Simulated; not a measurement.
# Ba2Si2Ag2, r2SCAN: a self-consistent calculation at fixed positions

Program: an electronic-structure code (development build), plane waves with its own PAW datasets. The cell is a known structure type with other elements put in, then strained and with its atoms displaced. It was generated, and needn't be a real material.

## Input

Lengths are in Å, energies in eV and positions fractional. Keys for the starting density, mixing and convergence are left out.

```yaml
crystal:
  lattice:
    - [2.394217, 3.974315, -0.093591]
    - [-2.176599, 3.848673, 0.05828]
    - [-0.298202, -0.040031, 9.089837]
  atoms:
    - { symbol: Ba, position: [0.968909, 0.99929, 0.010015] }
    - { symbol: Ba, position: [0.987888, 0.022591, 0.48511] }
    - { symbol: Si, position: [0.33027, 0.307429, 0.256723] }
    - { symbol: Si, position: [0.689096, 0.678233, 0.74013] }
    - { symbol: Ag, position: [0.319755, 0.308665, 0.755089] }
    - { symbol: Ag, position: [0.700642, 0.633403, 0.269169] }
kpoints:
  mp_grid: { grid: [5, 5, 2], shift: [0.5, 0.5, 0.5] }
magnetization:
  spin_polarized: false
scf:
  occupations: { method: gaussian, width: 0.0225 }
  lower_state_search: "off"
hamiltonian:
  pseudopotentials: { kind: paw }
  xc: r2scan
basis:
  ecutwfc: 500
```

## Result

- Free energy: -28416.2496 eV per cell, -4736.0416 eV per atom (its zero depends on the PAW datasets)
- Energy extrapolated to zero smearing: -28416.2483 eV per cell
- Valence electrons: 66
- k-points at the start of the run: 25
- Spin: not polarised

Electrons near each atom are the smooth valence density's integral over a sphere (radii in Å: Ba 1.40, Si 1.40, Ag 1.40). The spheres may overlap, only waves up to 11 Å⁻¹ are summed, and the values aren't ionic charges.

| Atom | Electrons |
|---|---|
| Ba 1 | 7.37 |
| Ba 2 | 7.41 |
| Si 3 | 3.23 |
| Si 4 | 3.18 |
| Ag 5 | 18.16 |
| Ag 6 | 18.21 |

Long-wave Fourier components of the smooth valence density, as its integral over the cell times exp(-iG·r), in electrons:

| h k l | d, Å | Re | Im |
|---|---|---|---|
| 0 0 1 | 9.075 | -1.96 | -1.24 |
| 0 0 2 | 4.537 | -24.0 | 5.03 |
| 1 0 0 | 4.035 | -2.29 | 2.20 |
| 1 1 0 | 3.907 | -10.3 | -1.35 |
| 0 1 0 | 3.846 | -6.68 | -3.58 |
| 1 0 -1 | 3.774 | -23.3 | 0.74 |
| 0 1 1 | 3.610 | 21.6 | 2.43 |
| 1 0 1 | 3.606 | 23.6 | -3.77 |
| 1 1 -1 | 3.597 | 20.4 | 6.46 |
| 1 1 1 | 3.580 | -19.2 | -0.41 |
| 0 1 -1 | 3.477 | -19.2 | -4.52 |
| 1 0 -2 | 3.111 | 19.4 | 1.70 |
| 0 0 3 | 3.025 | 3.64 | -2.34 |
| 0 1 2 | 3.013 | 19.2 | 0.18 |

This state isn't known to be the ground state.
